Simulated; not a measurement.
# O6K4C2, a composed functional: a self-consistent calculation at fixed positions

Program: an electronic-structure code (development build), plane waves with its own PAW datasets. The cell is disordered. It was generated, and needn't be a real material.

## Input

Lengths are in Å, energies in eV and positions fractional. Keys for the starting density, mixing and convergence are left out.

```yaml
crystal:
  lattice:
    - [6.064122, -0.164028, 1.012459]
    - [-0.223718, 6.08426, -0.161615]
    - [0.878573, 0.665332, 5.794563]
  atoms:
    - { symbol: O, position: [0.514414, 0.754829, 0.751528] }
    - { symbol: O, position: [0.278004, 0.482726, 0.245432] }
    - { symbol: K, position: [0.998749, 0.449525, 0.98313] }
    - { symbol: K, position: [0.988379, 0.758337, 0.459799] }
    - { symbol: O, position: [0.851963, 0.14616, 0.363783] }
    - { symbol: O, position: [0.451819, 0.167693, 0.33847] }
    - { symbol: O, position: [0.306229, 0.933343, 0.888888] }
    - { symbol: O, position: [0.408863, 0.857213, 0.468189] }
    - { symbol: K, position: [0.554282, 0.33211, 0.696683] }
    - { symbol: K, position: [0.716675, 0.923957, 0.041522] }
    - { symbol: C, position: [0.184277, 0.148718, 0.209307] }
    - { symbol: C, position: [0.223625, 0.056979, 0.629769] }
kpoints:
  mp_grid: { grid: [3, 3, 3], shift: [0.5, 0.5, 0.0] }
magnetization:
  spin_polarized: false
scf:
  occupations: { method: methfessel_paxton, width: 0.0444 }
  lower_state_search: "off"
hamiltonian:
  pseudopotentials: { kind: paw }
  xc:
    exchange: { pbe: { weight: 1.0, kappa: 0.963, mu: 0.2756 } }
    correlation: lda
basis:
  ecutwfc: 420
```

## Result

- Free energy: -10275.6679 eV per cell, -856.3057 eV per atom (its zero depends on the PAW datasets)
- Energy extrapolated to zero smearing: -10275.6679 eV per cell
- Valence electrons: 80
- k-points at the start of the run: 14
- Spin: not polarised

Electrons near each atom are the smooth valence density's integral over a sphere (radii in Å: O 0.95, K 1.40, C 1.06). The spheres may overlap, only waves up to 11 Å⁻¹ are summed, and the values aren't ionic charges.

| Atom | Electrons |
|---|---|
| O 1 | 5.39 |
| O 2 | 5.38 |
| K 3 | 7.86 |
| K 4 | 7.92 |
| O 5 | 5.46 |
| O 6 | 5.37 |
| O 7 | 5.38 |
| O 8 | 5.38 |
| K 9 | 7.89 |
| K 10 | 7.88 |
| C 11 | 3.07 |
| C 12 | 3.21 |

Long-wave Fourier components of the smooth valence density, as its integral over the cell times exp(-iG·r), in electrons:

| h k l | d, Å | Re | Im |
|---|---|---|---|
| 0 1 0 | 6.042 | 10.9 | 0.38 |
| 1 0 0 | 5.829 | -7.09 | -6.73 |
| 0 0 1 | 5.584 | -4.35 | -3.63 |
| 1 0 1 | 4.863 | 2.03 | -7.20 |
| 1 -1 0 | 4.414 | -7.40 | 0.93 |
| 0 1 1 | 4.339 | -11.5 | -2.23 |
| 1 1 0 | 4.005 | -5.81 | 1.67 |
| 0 1 -1 | 3.898 | 2.66 | 1.00 |
| 1 1 1 | 3.811 | 2.53 | 0.02 |
| 1 -1 1 | 3.766 | 6.70 | 9.77 |
| 1 0 -1 | 3.520 | 5.46 | 11.3 |
| 1 -1 -1 | 3.223 | -9.37 | 11.9 |
| 0 2 0 | 3.021 | -1.03 | 9.23 |
| 2 0 1 | 2.996 | -1.47 | 0.92 |

This state isn't known to be the ground state.
